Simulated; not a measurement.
# B2Tb, PBE: a self-consistent calculation at fixed positions

Program: an electronic-structure code (development build), plane waves with its own PAW datasets. The cell is strained, with displaced atoms. It was generated, and needn't be a real material.

## Input

Lengths are in Å, energies in eV and positions fractional. Keys for the starting density, mixing and convergence are left out.

```yaml
crystal:
  lattice:
    - [3.304751, 0.004179, 0.043025]
    - [-1.648757, 2.862957, -0.052028]
    - [0.050758, -0.041571, 3.932249]
  atoms:
    - { symbol: B, position: [0.323256, 0.66126, 0.509369] }
    - { symbol: B, position: [0.659616, 0.315284, 0.491487] }
    - { symbol: Tb, position: [0.991334, 0.023845, 0.963518] }
kpoints:
  mp_grid: { grid: [6, 6, 5], shift: [0.5, 0.5, 0.5] }
magnetization:
  spin_polarized: true
scf:
  occupations: { method: fermi_dirac }
hamiltonian:
  pseudopotentials: { kind: paw }
  xc: pbe
basis:
  ecutwfc: 420
```

## Result

- Free energy: -10257.0980 eV per cell, -3419.0327 eV per atom (its zero depends on the PAW datasets)
- Energy extrapolated to zero smearing: -10257.0228 eV per cell
- Valence electrons: 25
- k-points at the start of the run: 90
- Spin: collinear
- Total spin moment of the cell: about 6.2 μB

Electrons near each atom are the smooth valence density's integral over a sphere (radii in Å: B 1.15, Tb 1.40). The spheres may overlap, only waves up to 11 Å⁻¹ are summed, and the values aren't ionic charges. The spin moments are the program's own, from other spheres that don't overlap.

| Atom | Electrons | Spin moment, μB |
|---|---|---|
| B 1 | 2.93 | 0.00 |
| B 2 | 2.92 | 0.00 |
| Tb 3 | 16.95 | 6.03 |

Long-wave Fourier components of the smooth valence density, as the integral over the cell of the density times exp(-iG·r), in electrons:

| h k l | d, Å | Re | Im |
|---|---|---|---|
| 0 0 1 | 3.931 | 9.54 | 3.19 |
| 1 0 0 | 2.866 | 9.74 | 0.53 |
| 0 1 0 | 2.865 | 9.71 | -1.75 |
| 1 -1 0 | 2.858 | 9.37 | 2.28 |
| 1 -1 1 | 2.349 | 9.15 | 3.80 |
| 0 1 -1 | 2.339 | 9.34 | -3.28 |
| 1 0 1 | 2.329 | 9.61 | 2.56 |
| 1 0 -1 | 2.303 | 9.52 | -1.49 |
| 0 1 1 | 2.292 | 9.53 | 0.74 |
| 1 -1 -1 | 2.276 | 9.76 | -0.22 |
| 0 0 2 | 1.965 | 7.37 | 3.22 |
| 1 1 0 | 1.655 | 5.76 | -0.50 |
| 2 -1 0 | 1.652 | 5.60 | 1.43 |
| 1 -2 0 | 1.651 | 5.42 | 1.90 |

This state isn't known to be the ground state. An open f shell has many self-consistent states, and a run often ends in a higher one.
